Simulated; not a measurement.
# Se3Hf3LiMg2I2Ge2, PBE: a self-consistent calculation at fixed positions

Program: an electronic-structure code (development build), plane waves with its own PAW datasets. The cell is a stack of two films. It was generated, and needn't be a real material.

## Input

Lengths are in Å, energies in eV and positions fractional. Keys for the starting density, mixing and convergence are left out.

```yaml
crystal:
  lattice:
    - [4.485366, 0.069377, -0.039526]
    - [-2.302765, -4.048367, 0.037189]
    - [-0.17864, -0.090941, 19.97841]
  atoms:
    - { symbol: Se, position: [0.057405, 0.314466, 0.095802] }
    - { symbol: Se, position: [0.36331, 0.935444, 0.198681] }
    - { symbol: Se, position: [0.745929, 0.644259, 0.33256] }
    - { symbol: Hf, position: [0.40794, 0.994232, 0.033037] }
    - { symbol: Hf, position: [0.701182, 0.619584, 0.145004] }
    - { symbol: Hf, position: [0.107818, 0.37998, 0.27137] }
    - { symbol: Li, position: [0.225919, 0.525997, 0.897489] }
    - { symbol: Mg, position: [0.160906, 0.460022, 0.660771] }
    - { symbol: Mg, position: [0.86067, 0.868724, 0.560889] }
    - { symbol: I, position: [0.526236, 0.195027, 0.473668] }
    - { symbol: I, position: [0.603685, 0.26941, 0.729141] }
    - { symbol: Ge, position: [0.154766, 0.498247, 0.455419] }
    - { symbol: Ge, position: [0.855636, 0.875786, 0.733985] }
kpoints:
  mp_grid: { grid: [5, 5, 1], shift: [0.0, 0.0, 0.0] }
magnetization:
  spin_polarized: false
scf:
  occupations: { method: fermi_dirac, width: 0.1036 }
  lower_state_search: "off"
hamiltonian:
  pseudopotentials: { kind: paw }
  xc: pbe
basis:
  ecutwfc: 420
```

## Result

- Free energy: -91235.9411 eV per cell, -7018.1493 eV per atom (its zero depends on the PAW datasets)
- Energy extrapolated to zero smearing: -91235.7739 eV per cell
- Valence electrons: 211
- k-points at the start of the run: 13
- Spin: not polarised

Electrons near each atom are the smooth valence density's integral over a sphere (radii in Å: Se 1.40, Hf 1.40, Li 1.40, Mg 1.40, I 1.40, Ge 1.40). The spheres may overlap, only waves up to 11 Å⁻¹ are summed, and the values aren't ionic charges.

| Atom | Electrons |
|---|---|
| Se 1 | 15.16 |
| Se 2 | 15.17 |
| Se 3 | 14.99 |
| Hf 4 | 23.65 |
| Hf 5 | 23.93 |
| Hf 6 | 23.73 |
| Li 7 | 2.22 |
| Mg 8 | 9.00 |
| Mg 9 | 8.73 |
| I 10 | 15.22 |
| I 11 | 15.32 |
| Ge 12 | 12.87 |
| Ge 13 | 13.03 |

Long-wave Fourier components of the smooth valence density, as its integral over the cell times exp(-iG·r), in electrons:

| h k l | d, Å | Re | Im |
|---|---|---|---|
| 0 0 1 | 19.976 | 2.20 | -51.2 |
| 0 0 2 | 9.988 | -20.5 | -44.9 |
| 0 0 3 | 6.659 | -1.75 | -38.2 |
| 0 0 4 | 4.994 | 33.3 | 5.34 |
| 0 1 0 | 4.012 | -15.4 | -7.75 |
| 0 0 5 | 3.995 | -37.1 | -4.03 |
| 1 -1 0 | 3.965 | -6.58 | -1.68 |
| 0 1 1 | 3.940 | 25.3 | 30.2 |
| 0 1 -1 | 3.927 | 13.4 | -17.4 |
| 1 -1 -1 | 3.904 | -16.9 | -9.17 |
| 1 -1 1 | 3.875 | -2.51 | -3.64 |
| 1 0 0 | 3.864 | -3.18 | 0.70 |
| 1 0 -1 | 3.802 | -1.43 | -6.09 |
| 1 0 1 | 3.786 | -28.5 | -11.2 |

This state isn't known to be the ground state.
